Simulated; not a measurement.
# Np2Ir4, PBE: a self-consistent calculation at fixed positions

Program: an electronic-structure code (development build), plane waves with its own PAW datasets. The cell matches entry 1523574 of the Crystallography Open Database, at 1.000 times its volume per atom.

## Input

Lengths are in Å, energies in eV and positions fractional. Keys for the starting density, mixing and convergence are left out.

```yaml
crystal:
  lattice:
    - [0.0, 3.74209731, 3.74209731]
    - [3.74209731, 0.0, 3.74209731]
    - [3.74209731, 3.74209731, 0.0]
  atoms:
    - { symbol: Np, position: [0.0, 0.0, 0.0], spin: -3.0 }
    - { symbol: Np, position: [0.25, 0.25, 0.25], spin: -3.0 }
    - { symbol: Ir, position: [0.625, 0.625, 0.625], spin: 1.0 }
    - { symbol: Ir, position: [0.125, 0.625, 0.625], spin: 1.0 }
    - { symbol: Ir, position: [0.625, 0.625, 0.125], spin: 1.0 }
    - { symbol: Ir, position: [0.625, 0.125, 0.625], spin: 1.0 }
kpoints:
  mp_grid: { grid: [4, 4, 4], shift: [0.0, 0.0, 0.0] }
magnetization:
  spin_polarized: true
scf:
  occupations: { method: methfessel_paxton, width: 0.0106 }
hamiltonian:
  pseudopotentials: { kind: paw }
  xc: pbe
basis:
  ecutwfc: 420
```

## Result

- Free energy: -76873.2938 eV per cell, -12812.2156 eV per atom (its zero depends on the PAW datasets)
- Energy extrapolated to zero smearing: -76873.2938 eV per cell
- Valence electrons: 98
- k-points at the start of the run: 36 (the crystal's symmetry wasn't imposed)
- Spin: collinear
- Total spin moment of the cell: about -6.8 μB

Electrons near each atom are the smooth valence density's integral over a sphere (radii in Å: Np 1.40, Ir 1.40). The spheres may overlap, only waves up to 11 Å⁻¹ are summed, and the values aren't ionic charges. The spin moments are the program's own, from other spheres that don't overlap.

| Atom | Electrons | Spin moment, μB |
|---|---|---|
| Np 1 | 12.21 | -3.37 |
| Np 2 | 12.21 | -3.37 |
| Ir 3 | 16.26 | 0.19 |
| Ir 4 | 16.26 | 0.19 |
| Ir 5 | 16.26 | 0.19 |
| Ir 6 | 16.26 | 0.19 |

Long-wave Fourier components of the smooth valence density, as the integral over the cell of the density times exp(-iG·r), in electrons:

| h k l | d, Å | Re | Im |
|---|---|---|---|
| 0 0 1 | 4.321 | -8.61 | 8.61 |
| 0 1 0 | 4.321 | -8.61 | 8.61 |
| 1 0 0 | 4.321 | -8.61 | 8.61 |
| 1 1 1 | 4.321 | -8.61 | -8.61 |
| 0 1 -1 | 2.646 | 10.5 | 0.00 |
| 1 0 -1 | 2.646 | 10.5 | 0.00 |
| 1 1 2 | 2.646 | 10.5 | 0.00 |
| 1 2 1 | 2.646 | 10.5 | 0.00 |
| 1 -1 0 | 2.646 | 10.5 | 0.00 |
| 2 1 1 | 2.646 | 10.5 | 0.00 |
| 0 1 2 | 2.257 | 13.7 | 13.7 |
| 0 2 1 | 2.257 | 13.7 | 13.7 |
| 1 0 2 | 2.257 | 13.7 | 13.7 |
| 1 1 -1 | 2.257 | 13.7 | -13.7 |

This state isn't known to be the ground state. An open f shell has many self-consistent states, and a run often ends in a higher one.
